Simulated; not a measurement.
# Cm2O2, r2SCAN: a self-consistent calculation at fixed positions

Program: an electronic-structure code (development build), plane waves with its own PAW datasets. The cell is strained, with displaced atoms. It was generated, and needn't be a real material.

## Input

Lengths are in Å, energies in eV and positions fractional. Keys for the starting density, mixing and convergence are left out.

```yaml
crystal:
  lattice:
    - [-2.607271, 0.025804, 2.623479]
    - [2.563736, -0.052322, 2.579943]
    - [-0.078126, 5.248414, -0.026519]
  atoms:
    - { symbol: Cm, position: [0.018152, 0.10072, 0.974022] }
    - { symbol: Cm, position: [0.482778, 0.648879, 0.508691] }
    - { symbol: O, position: [0.96832, 0.007282, 0.531123] }
    - { symbol: O, position: [0.496097, 0.498706, 0.933709] }
kpoints:
  mp_grid: { grid: [5, 5, 4], shift: [0.5, 0.5, 0.0] }
magnetization:
  spin_polarized: false
scf:
  occupations: { method: fermi_dirac }
  lower_state_search: standard
hamiltonian:
  pseudopotentials: { kind: paw }
  xc: r2scan
basis:
  ecutwfc: 500
```

## Result

- Free energy: -33530.7927 eV per cell, -8382.6982 eV per atom (its zero depends on the PAW datasets)
- Energy extrapolated to zero smearing: -33530.7593 eV per cell
- Valence electrons: 48
- k-points at the start of the run: 51
- Spin: not polarised

Electrons near each atom are the smooth valence density's integral over a sphere (radii in Å: Cm 1.40, O 0.95). The spheres may overlap, only waves up to 11 Å⁻¹ are summed, and the values aren't ionic charges.

| Atom | Electrons |
|---|---|
| Cm 1 | 15.59 |
| Cm 2 | 15.64 |
| O 3 | 5.69 |
| O 4 | 5.66 |

Long-wave Fourier components of the smooth valence density, as the integral over the cell of the density times exp(-iG·r), in electrons:

| h k l | d, Å | Re | Im |
|---|---|---|---|
| 0 0 1 | 5.246 | -0.54 | 6.42 |
| 1 0 0 | 3.698 | -0.10 | -1.72 |
| 0 1 0 | 3.636 | 2.46 | 2.20 |
| 1 0 1 | 3.043 | 10.9 | -0.96 |
| 0 1 -1 | 3.029 | 4.46 | -13.4 |
| 1 0 -1 | 3.003 | 10.5 | -1.10 |
| 0 1 1 | 2.949 | 5.39 | -13.1 |
| 0 0 2 | 2.623 | 22.8 | 3.25 |
| 1 1 0 | 2.601 | 19.8 | -11.0 |
| 1 -1 0 | 2.584 | 19.2 | 12.2 |
| 1 -1 1 | 2.346 | 1.39 | -0.13 |
| 1 1 -1 | 2.340 | -0.72 | -3.27 |
| 1 1 1 | 2.321 | 1.00 | 3.25 |
| 1 -1 -1 | 2.291 | 3.40 | -6.65 |

This state isn't known to be the ground state. Spin polarisation was switched off, and a magnetic state may lie much lower.
